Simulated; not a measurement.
# In2Eu2F4, a composed functional: a self-consistent calculation at fixed positions

Program: an electronic-structure code (development build), plane waves with its own PAW datasets. The cell is a known structure type with other elements put in, at an estimated volume. It was generated, and needn't be a real material.

## Input

Lengths are in Å, energies in eV and positions fractional. Keys for the starting density, mixing and convergence are left out.

```yaml
crystal:
  lattice:
    - [0.0, 5.0447498, 0.0]
    - [5.0447498, 0.0, 0.0]
    - [2.5223754, 2.5223754, -5.38582988]
  atoms:
    - { symbol: In, position: [0.0, 0.0, 0.0] }
    - { symbol: In, position: [0.75, 0.25, 0.5] }
    - { symbol: Eu, position: [0.5, 0.5, 0.0] }
    - { symbol: Eu, position: [0.25, 0.75, 0.5] }
    - { symbol: F, position: [0.25, 0.25, 0.5] }
    - { symbol: F, position: [0.0, 0.5, 0.0] }
    - { symbol: F, position: [0.5, 0.0, 0.0] }
    - { symbol: F, position: [0.75, 0.75, 0.5] }
kpoints:
  mp_grid: { grid: [4, 4, 4], shift: [0.0, 0.0, 0.0] }
magnetization:
  spin_polarized: false
scf:
  occupations: { method: tetrahedron }
  lower_state_search: "off"
hamiltonian:
  pseudopotentials: { kind: paw }
  xc:
    exchange: { pbe: { weight: 1.0, kappa: 1.113, mu: 0.1956 } }
    correlation: lda
basis:
  ecutwfc: 420
```

## Result

- Free energy: -32163.2180 eV per cell, -4020.4023 eV per atom (its zero depends on the PAW datasets)
- Valence electrons: 88
- k-points at the start of the run: 13
- Spin: not polarised

Electrons near each atom are the smooth valence density's integral over a sphere (radii in Å: In 1.40, Eu 1.40, F 0.96). The spheres may overlap, only waves up to 11 Å⁻¹ are summed, and the values aren't ionic charges.

| Atom | Electrons |
|---|---|
| In 1 | 11.46 |
| In 2 | 11.46 |
| Eu 3 | 14.82 |
| Eu 4 | 14.82 |
| F 5 | 6.73 |
| F 6 | 6.73 |
| F 7 | 6.73 |
| F 8 | 6.73 |

Long-wave Fourier components of the smooth valence density, as its integral over the cell times exp(-iG·r), in electrons:

| h k l | d, Å | Re | Im |
|---|---|---|---|
| 0 1 0 | 4.569 | -2.78 | 2.78 |
| 0 1 1 | 4.569 | -2.78 | -2.78 |
| 1 0 0 | 4.569 | -2.78 | -2.78 |
| 1 0 1 | 4.569 | -2.78 | 2.78 |
| 1 1 0 | 2.974 | 12.6 | 0.00 |
| 1 1 2 | 2.974 | 12.6 | 0.00 |
| 1 -1 1 | 2.974 | 12.6 | 0.00 |
| 1 -1 -1 | 2.974 | 12.6 | 0.00 |
| 0 1 2 | 2.925 | -2.14 | 2.14 |
| 0 1 -1 | 2.925 | -2.14 | -2.14 |
| 1 0 2 | 2.925 | -2.14 | -2.14 |
| 1 0 -1 | 2.925 | -2.14 | 2.14 |
| 0 0 2 | 2.693 | 52.0 | 0.00 |
| 0 2 1 | 2.522 | 49.2 | 0.00 |

A later search on this cell and these settings reached a state 31 meV per atom lower, so the state above isn't the ground state.
